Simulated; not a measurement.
# Mg2Pb2Li4, a composed functional: a self-consistent calculation at fixed positions

Program: an electronic-structure code (development build), plane waves with its own PAW datasets. The cell is strained, with displaced atoms. It was generated, and needn't be a real material.

## Input

Lengths are in Å, energies in eV and positions fractional. Keys for the starting density, mixing and convergence are left out.

```yaml
crystal:
  lattice:
    - [-3.438939, -0.038625, 3.417092]
    - [3.396392, 0.014667, 3.374545]
    - [0.053292, 6.633149, -0.023958]
  atoms:
    - { symbol: Mg, position: [0.965707, 0.968647, 0.043514] }
    - { symbol: Mg, position: [0.506964, 0.514751, 0.47074] }
    - { symbol: Pb, position: [0.023629, 0.006806, 0.481237] }
    - { symbol: Pb, position: [0.506552, 0.496713, 5.4e-05] }
    - { symbol: Li, position: [0.010928, 0.459351, 0.243149] }
    - { symbol: Li, position: [0.551877, 0.080049, 0.789728] }
    - { symbol: Li, position: [0.986679, 0.519219, 0.737449] }
    - { symbol: Li, position: [0.524732, 0.996046, 0.292733] }
kpoints:
  mp_grid: { grid: [2, 2, 2], shift: [0, 0, 0] }
magnetization:
  spin_polarized: false
scf:
  occupations: { method: fermi_dirac, width: 0.0693 }
hamiltonian:
  pseudopotentials: { kind: paw }
  xc:
    exchange: pbe
    correlation: pbe
    exx: { coeff: 0.202, omega: 0.194 }
basis:
  ecutwfc: 420
```

## Result

The hybrid ran on the mesh above. Its free energy and density were then corrected to a 4×4×3 mesh, by adding the change that a PBE run showed between the two meshes.

- Free energy: -28487.2989 eV per cell, -3560.9124 eV per atom (its zero depends on the PAW datasets)
- Valence electrons: 60
- k-points at the start of the run: 8
- Spin: not polarised

Electrons near each atom are the smooth valence density's integral over a sphere (radii in Å: Mg 1.40, Pb 1.40, Li 1.40). The spheres may overlap, only waves up to 11 Å⁻¹ are summed, and the values aren't ionic charges.

| Atom | Electrons |
|---|---|
| Mg 1 | 8.86 |
| Mg 2 | 8.82 |
| Pb 3 | 12.17 |
| Pb 4 | 12.16 |
| Li 5 | 2.85 |
| Li 6 | 2.80 |
| Li 7 | 2.67 |
| Li 8 | 2.87 |

Long-wave Fourier components of the smooth valence density, as the integral over the cell of the density times exp(-iG·r), in electrons:

| h k l | d, Å | Re | Im |
|---|---|---|---|
| 0 0 1 | 6.632 | -0.24 | -5.55 |
| 1 0 0 | 4.847 | -0.16 | 2.19 |
| 0 1 0 | 4.788 | -0.33 | 0.35 |
| 1 0 -1 | 3.944 | -3.56 | 4.85 |
| 0 1 1 | 3.893 | -3.12 | -1.41 |
| 1 0 1 | 3.884 | -4.04 | 1.47 |
| 0 1 -1 | 3.871 | -4.56 | 2.71 |
| 1 -1 0 | 3.417 | 24.1 | -0.67 |
| 1 1 0 | 3.396 | 23.7 | 1.63 |
| 0 0 2 | 3.316 | 22.2 | 2.21 |
| 1 -1 -1 | 3.057 | -1.61 | 4.19 |
| 1 1 -1 | 3.031 | 0.88 | 8.62 |
| 1 -1 1 | 3.018 | 1.68 | -4.16 |
| 1 1 1 | 3.014 | -1.31 | 1.85 |

This state isn't known to be the ground state.
